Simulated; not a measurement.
# Pt6Gd2, PBE: a self-consistent calculation at fixed positions

Program: an electronic-structure code (development build), plane waves with its own PAW datasets. The cell is strained, with displaced atoms. It was generated, and needn't be a real material.

## Input

Lengths are in Å, energies in eV and positions fractional. Keys for the starting density, mixing and convergence are left out.

```yaml
crystal:
  lattice:
    - [4.285636, -0.029866, -4.206886]
    - [0.008255, 4.20534, 0.038122]
    - [4.166075, 0.046377, 4.087325]
  atoms:
    - { symbol: Pt, position: [0.262158, 0.523945, 0.769868] }
    - { symbol: Pt, position: [0.780317, 0.506377, 0.293933] }
    - { symbol: Pt, position: [0.018419, 0.972673, 0.486809] }
    - { symbol: Pt, position: [0.490004, 0.98469, 0.005055] }
    - { symbol: Pt, position: [0.241416, 0.553956, 0.247703] }
    - { symbol: Pt, position: [0.724757, 0.480089, 0.743094] }
    - { symbol: Gd, position: [0.973239, 0.060386, 0.01228] }
    - { symbol: Gd, position: [0.497054, 0.004188, 0.486419] }
kpoints:
  mp_grid: { grid: [3, 4, 3], shift: [0.5, 0.5, 0.5] }
magnetization:
  spin_polarized: false
scf:
  occupations: { method: fermi_dirac }
  lower_state_search: "off"
hamiltonian:
  pseudopotentials: { kind: paw }
  xc: pbe
basis:
  ecutwfc: 420
```

## Result

- Free energy: -93794.0259 eV per cell, -11724.2532 eV per atom (its zero depends on the PAW datasets)
- Energy extrapolated to zero smearing: -93793.1230 eV per cell
- Valence electrons: 144
- k-points at the start of the run: 18
- Spin: not polarised

Electrons near each atom are the smooth valence density's integral over a sphere (radii in Å: Pt 1.40, Gd 1.40). The spheres may overlap, only waves up to 11 Å⁻¹ are summed, and the values aren't ionic charges.

| Atom | Electrons |
|---|---|
| Pt 1 | 16.91 |
| Pt 2 | 17.03 |
| Pt 3 | 16.99 |
| Pt 4 | 16.93 |
| Pt 5 | 17.00 |
| Pt 6 | 16.94 |
| Gd 7 | 16.02 |
| Gd 8 | 16.05 |

Long-wave Fourier components of the smooth valence density, as the integral over the cell of the density times exp(-iG·r), in electrons:

| h k l | d, Å | Re | Im |
|---|---|---|---|
| 1 0 0 | 6.004 | -0.16 | -0.94 |
| 0 0 1 | 5.835 | -2.70 | -3.80 |
| 1 0 1 | 4.224 | -2.54 | -10.0 |
| 0 1 0 | 4.205 | -1.15 | 3.85 |
| 1 0 -1 | 4.145 | -1.13 | 4.02 |
| 1 -1 0 | 3.461 | -9.24 | 1.71 |
| 0 1 1 | 3.437 | 5.59 | -8.77 |
| 1 1 0 | 3.428 | 6.68 | -3.61 |
| 0 1 -1 | 3.386 | -2.55 | -0.61 |
| 2 0 0 | 3.002 | -0.16 | 3.83 |
| 1 1 1 | 2.987 | 0.04 | 4.51 |
| 1 -1 -1 | 2.979 | -1.47 | 9.23 |
| 1 -1 1 | 2.974 | -1.60 | 19.0 |
| 1 1 -1 | 2.925 | 0.11 | -4.01 |

This state isn't known to be the ground state. Spin polarisation was switched off, and a magnetic state may lie much lower.
